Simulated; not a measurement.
# Sb6Nb8, a composed functional: a self-consistent calculation at fixed positions

Program: an electronic-structure code (development build), plane waves with its own PAW datasets. The cell is a slab in vacuum. It was generated, and needn't be a real material.

## Input

Lengths are in Å, energies in eV and positions fractional. Keys for the starting density, mixing and convergence are left out.

```yaml
crystal:
  lattice:
    - [7.087976, 0.0, 0.0]
    - [-2.361253, 6.683383, 0.0]
    - [0.0, 0.0, 14.769002]
  atoms:
    - { symbol: Sb, position: [0.397163, 0.148674, 0.17498] }
    - { symbol: Sb, position: [0.973564, 0.360062, 0.216808] }
    - { symbol: Sb, position: [0.390853, 0.67592, 0.384589] }
    - { symbol: Sb, position: [0.575558, 0.693017, 0.128655] }
    - { symbol: Sb, position: [0.958875, 0.82954, 0.328044] }
    - { symbol: Sb, position: [0.099042, 0.721713, 0.038139] }
    - { symbol: Nb, position: [0.976379, 0.964337, 0.137259] }
    - { symbol: Nb, position: [0.475039, 0.972634, 0.02126] }
    - { symbol: Nb, position: [0.662062, 0.001877, 0.273947] }
    - { symbol: Nb, position: [0.779616, 0.413622, 0.079585] }
    - { symbol: Nb, position: [0.225042, 0.704134, 0.210018] }
    - { symbol: Nb, position: [0.251696, 0.243962, 0.326543] }
    - { symbol: Nb, position: [0.258204, 0.385269, 0.071822] }
    - { symbol: Nb, position: [0.666044, 0.504042, 0.269891] }
kpoints:
  mp_grid: { grid: [3, 3, 1], shift: [0.5, 0.5, 0.0] }
magnetization:
  spin_polarized: false
scf:
  occupations: { method: gaussian, width: 0.026 }
  lower_state_search: "off"
hamiltonian:
  pseudopotentials: { kind: paw }
  xc: { exchange: { b88: 0.56, slater: 0.44 }, correlation: pbesol }
basis:
  ecutwfc: 420
```

## Result

- Free energy: -74476.7233 eV per cell, -5319.7660 eV per atom (its zero depends on the PAW datasets)
- Energy extrapolated to zero smearing: -74476.7214 eV per cell
- Valence electrons: 194
- k-points at the start of the run: 5
- Spin: not polarised

Electrons near each atom are the smooth valence density's integral over a sphere (radii in Å: Sb 1.40, Nb 1.40). The spheres may overlap, only waves up to 11 Å⁻¹ are summed, and the values aren't ionic charges.

| Atom | Electrons |
|---|---|
| Sb 1 | 13.49 |
| Sb 2 | 13.59 |
| Sb 3 | 13.09 |
| Sb 4 | 13.48 |
| Sb 5 | 13.27 |
| Sb 6 | 13.49 |
| Nb 7 | 11.27 |
| Nb 8 | 11.17 |
| Nb 9 | 11.16 |
| Nb 10 | 11.30 |
| Nb 11 | 11.50 |
| Nb 12 | 11.14 |
| Nb 13 | 11.23 |
| Nb 14 | 11.31 |

Long-wave Fourier components of the smooth valence density, as its integral over the cell times exp(-iG·r), in electrons:

| h k l | d, Å | Re | Im |
|---|---|---|---|
| 0 0 1 | 14.769 | 53.0 | -135 |
| 0 0 2 | 7.385 | -31.0 | -34.7 |
| 0 1 0 | 6.683 | -6.12 | 19.1 |
| 1 0 0 | 6.683 | -4.20 | -15.6 |
| 0 1 1 | 6.089 | 6.03 | 4.07 |
| 0 1 -1 | 6.089 | -8.81 | -5.15 |
| 1 0 1 | 6.089 | -3.45 | -2.70 |
| 1 0 -1 | 6.089 | 6.73 | -3.34 |
| 1 -1 0 | 5.787 | -3.00 | -1.70 |
| 1 -1 1 | 5.388 | -15.6 | -18.1 |
| 1 -1 -1 | 5.388 | -17.0 | -5.07 |
| 0 1 2 | 4.955 | -10.1 | 16.0 |
| 0 1 -2 | 4.955 | 6.94 | 6.44 |
| 1 0 2 | 4.955 | -3.00 | -13.5 |

This state isn't known to be the ground state.
